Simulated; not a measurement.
# Sr4Pd4Sn2, HSE06: a self-consistent calculation at fixed positions

Program: an electronic-structure code (development build), plane waves with its own PAW datasets. The cell is a known structure type with other elements put in, then strained and with its atoms displaced. It was generated, and needn't be a real material.

## Input

Lengths are in Å, energies in eV and positions fractional. Keys for the starting density, mixing and convergence are left out.

```yaml
crystal:
  lattice:
    - [-5.373788, -0.011147, 3.084109]
    - [5.437216, 0.118581, 3.193409]
    - [0.128765, 8.072643, 3.277256]
  atoms:
    - { symbol: Sr, position: [0.309935, 0.650455, 0.099696] }
    - { symbol: Sr, position: [0.745261, 0.404504, 0.902133] }
    - { symbol: Sr, position: [0.40772, 0.551595, 0.608873] }
    - { symbol: Sr, position: [0.148488, 0.981613, 0.396471] }
    - { symbol: Pd, position: [0.742769, 0.059348, 0.2407] }
    - { symbol: Pd, position: [0.307482, 0.981672, 0.757689] }
    - { symbol: Pd, position: [0.815073, 0.00485, 0.743902] }
    - { symbol: Pd, position: [0.74572, 0.567029, 0.253265] }
    - { symbol: Sn, position: [0.011249, 0.003761, 0.993903] }
    - { symbol: Sn, position: [0.736317, 0.23802, 0.501477] }
kpoints:
  mp_grid: { grid: [2, 2, 1], shift: [0, 0, 0] }
magnetization:
  spin_polarized: false
scf:
  occupations: { method: fermi_dirac }
hamiltonian:
  pseudopotentials: { kind: paw }
  xc: hse06
basis:
  ecutwfc: 420
```

## Result

The hybrid ran on the mesh above. Its free energy and density were then corrected to a 4×4×3 mesh, by adding the change that a PBE run showed between the two meshes.

- Free energy: -54153.1116 eV per cell, -5415.3112 eV per atom (its zero depends on the PAW datasets)
- Valence electrons: 140
- k-points at the start of the run: 4
- Spin: not polarised

Electrons near each atom are the smooth valence density's integral over a sphere (radii in Å: Sr 1.40, Pd 1.40, Sn 1.40). The spheres may overlap, only waves up to 11 Å⁻¹ are summed, and the values aren't ionic charges.

| Atom | Electrons |
|---|---|
| Sr 1 | 7.99 |
| Sr 2 | 7.99 |
| Sr 3 | 7.99 |
| Sr 4 | 7.98 |
| Pd 5 | 17.31 |
| Pd 6 | 17.39 |
| Pd 7 | 17.37 |
| Pd 8 | 17.37 |
| Sn 9 | 12.41 |
| Sn 10 | 12.41 |

Long-wave Fourier components of the smooth valence density, as its integral over the cell times exp(-iG·r), in electrons:

| h k l | d, Å | Re | Im |
|---|---|---|---|
| 0 0 1 | 8.014 | 1.30 | 0.75 |
| 1 -1 0 | 5.404 | -0.70 | -0.41 |
| 0 1 1 | 5.246 | 7.53 | 31.4 |
| 1 0 1 | 5.128 | 32.8 | -7.46 |
| 0 1 0 | 5.114 | 33.6 | -4.75 |
| 1 0 0 | 5.074 | 5.35 | 32.0 |
| 1 -1 -1 | 4.530 | 9.47 | 0.80 |
| 1 -1 1 | 4.432 | 7.99 | -0.77 |
| 0 0 2 | 4.007 | -29.0 | -0.32 |
| 0 1 2 | 3.905 | -11.7 | -2.13 |
| 1 0 2 | 3.824 | 2.66 | -9.78 |
| 1 0 -1 | 3.758 | -11.0 | -2.39 |
| 0 1 -1 | 3.746 | -0.30 | -11.3 |
| 1 -1 -2 | 3.256 | -19.6 | -1.70 |

This state isn't known to be the ground state.
